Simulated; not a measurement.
# Te4Zn4, PBEsol: a self-consistent calculation at fixed positions

Program: an electronic-structure code (development build), plane waves with its own PAW datasets. The cell is strained, with displaced atoms. It was generated, and needn't be a real material.

## Input

Lengths are in Å, energies in eV and positions fractional. Keys for the starting density, mixing and convergence are left out.

```yaml
crystal:
  lattice:
    - [-3.198423, 6.212179, 3.067799]
    - [3.082709, -3.083846, 5.975398]
    - [3.089117, 3.0592, -0.015527]
  atoms:
    - { symbol: Te, position: [0.025005, 0.013975, 0.003061] }
    - { symbol: Te, position: [0.998768, 0.495574, 0.478392] }
    - { symbol: Te, position: [0.488339, 0.747304, 0.768288] }
    - { symbol: Te, position: [0.49668, 0.24841, 0.288224] }
    - { symbol: Zn, position: [0.145543, 0.207992, 0.417489] }
    - { symbol: Zn, position: [0.142194, 0.704744, 0.934336] }
    - { symbol: Zn, position: [0.635656, 0.902534, 0.180107] }
    - { symbol: Zn, position: [0.595019, 0.418777, 0.748238] }
kpoints:
  mp_grid: { grid: [3, 3, 4], shift: [0.5, 0.0, 0.0] }
magnetization:
  spin_polarized: false
scf:
  occupations: { method: fermi_dirac }
  lower_state_search: "off"
hamiltonian:
  pseudopotentials: { kind: paw }
  xc: pbesol
basis:
  ecutwfc: 420
```

## Result

- Free energy: -40732.1867 eV per cell, -5091.5233 eV per atom (its zero depends on the PAW datasets)
- Energy extrapolated to zero smearing: -40732.1866 eV per cell
- Valence electrons: 112
- k-points at the start of the run: 19
- Spin: not polarised

Electrons near each atom are the smooth valence density's integral over a sphere (radii in Å: Te 1.40, Zn 1.40). The spheres may overlap, only waves up to 11 Å⁻¹ are summed, and the values aren't ionic charges.

| Atom | Electrons |
|---|---|
| Te 1 | 14.17 |
| Te 2 | 14.15 |
| Te 3 | 14.26 |
| Te 4 | 14.25 |
| Zn 5 | 11.36 |
| Zn 6 | 11.30 |
| Zn 7 | 11.14 |
| Zn 8 | 11.24 |

Long-wave Fourier components of the smooth valence density, as the integral over the cell of the density times exp(-iG·r), in electrons:

| h k l | d, Å | Re | Im |
|---|---|---|---|
| 0 1 0 | 7.253 | -1.00 | -0.79 |
| 1 0 0 | 7.196 | -2.80 | -6.34 |
| 1 -1 0 | 5.700 | 2.96 | 0.35 |
| 1 1 0 | 4.670 | 0.29 | -1.65 |
| 0 0 1 | 4.176 | 3.10 | -1.59 |
| 1 0 1 | 4.148 | 0.17 | -3.96 |
| 0 1 1 | 3.707 | 0.28 | 5.28 |
| 1 -1 1 | 3.696 | 4.21 | -1.54 |
| 0 2 0 | 3.626 | -7.91 | 5.04 |
| 2 0 0 | 3.598 | 40.5 | -36.7 |
| 0 1 -1 | 3.536 | 39.8 | 37.0 |
| 1 -2 0 | 3.530 | 45.3 | 35.3 |
| 1 1 1 | 3.512 | 43.7 | 32.4 |
| 2 -1 0 | 3.510 | -4.30 | -0.01 |

This state isn't known to be the ground state.
